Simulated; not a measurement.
# CaLuTl2, a composed functional: a self-consistent calculation at fixed positions

Program: an electronic-structure code (development build), plane waves with its own PAW datasets. The cell is a known structure type with other elements put in, then strained and with its atoms displaced. It was generated, and needn't be a real material.

## Input

Lengths are in Å, energies in eV and positions fractional. Keys for the starting density, mixing and convergence are left out.

```yaml
crystal:
  lattice:
    - [-0.148141, 3.634202, 3.598441]
    - [3.651921, -0.135939, 3.586239]
    - [3.650691, 3.620769, -0.134708]
  atoms:
    - { symbol: Ca, position: [0.526065, 0.4905, 0.499439] }
    - { symbol: Lu, position: [0.023744, 0.001386, 0.987109] }
    - { symbol: Tl, position: [0.260256, 0.249358, 0.229964] }
    - { symbol: Tl, position: [0.75668, 0.7389, 0.768619] }
kpoints:
  mp_grid: { grid: [3, 3, 3], shift: [0, 0, 0] }
magnetization:
  spin_polarized: false
scf:
  occupations: { method: fermi_dirac, width: 0.012 }
hamiltonian:
  pseudopotentials: { kind: paw }
  xc:
    exchange: pbe
    correlation: pbe
    exx: { coeff: 0.382, omega: 0.137 }
basis:
  ecutwfc: 420
```

## Result

The hybrid ran on the mesh above. Its free energy and density were then corrected to a 4×4×4 mesh, by adding the change that a PBE run showed between the two meshes.

- Free energy: -39450.5651 eV per cell, -9862.6413 eV per atom (its zero depends on the PAW datasets)
- Valence electrons: 61
- k-points at the start of the run: 14
- Spin: not polarised

Electrons near each atom are the smooth valence density's integral over a sphere (radii in Å: Ca 1.40, Lu 1.40, Tl 1.40). The spheres may overlap, only waves up to 11 Å⁻¹ are summed, and the values aren't ionic charges.

| Atom | Electrons |
|---|---|
| Ca 1 | 8.48 |
| Lu 2 | 22.74 |
| Tl 3 | 11.47 |
| Tl 4 | 11.47 |

Long-wave Fourier components of the smooth valence density, as its integral over the cell times exp(-iG·r), in electrons:

| h k l | d, Å | Re | Im |
|---|---|---|---|
| 1 0 0 | 4.328 | 12.7 | -1.84 |
| 0 1 0 | 4.310 | 12.5 | -0.64 |
| 0 0 1 | 4.310 | 15.3 | 1.64 |
| 1 1 1 | 4.104 | 11.5 | -0.82 |
| 0 1 1 | 3.721 | 8.61 | 1.09 |
| 1 0 1 | 3.692 | 8.60 | -1.52 |
| 1 1 0 | 3.656 | 8.34 | -3.39 |
| 1 -1 0 | 2.676 | 32.7 | -4.43 |
| 1 0 -1 | 2.663 | 32.2 | -5.13 |
| 0 1 -1 | 2.644 | 32.5 | -0.76 |
| 1 1 2 | 2.568 | 31.4 | -0.47 |
| 1 2 1 | 2.556 | 31.5 | -1.24 |
| 2 1 1 | 2.554 | 30.9 | -5.43 |
| 1 -1 -1 | 2.283 | 10.7 | -2.25 |

This state isn't known to be the ground state.
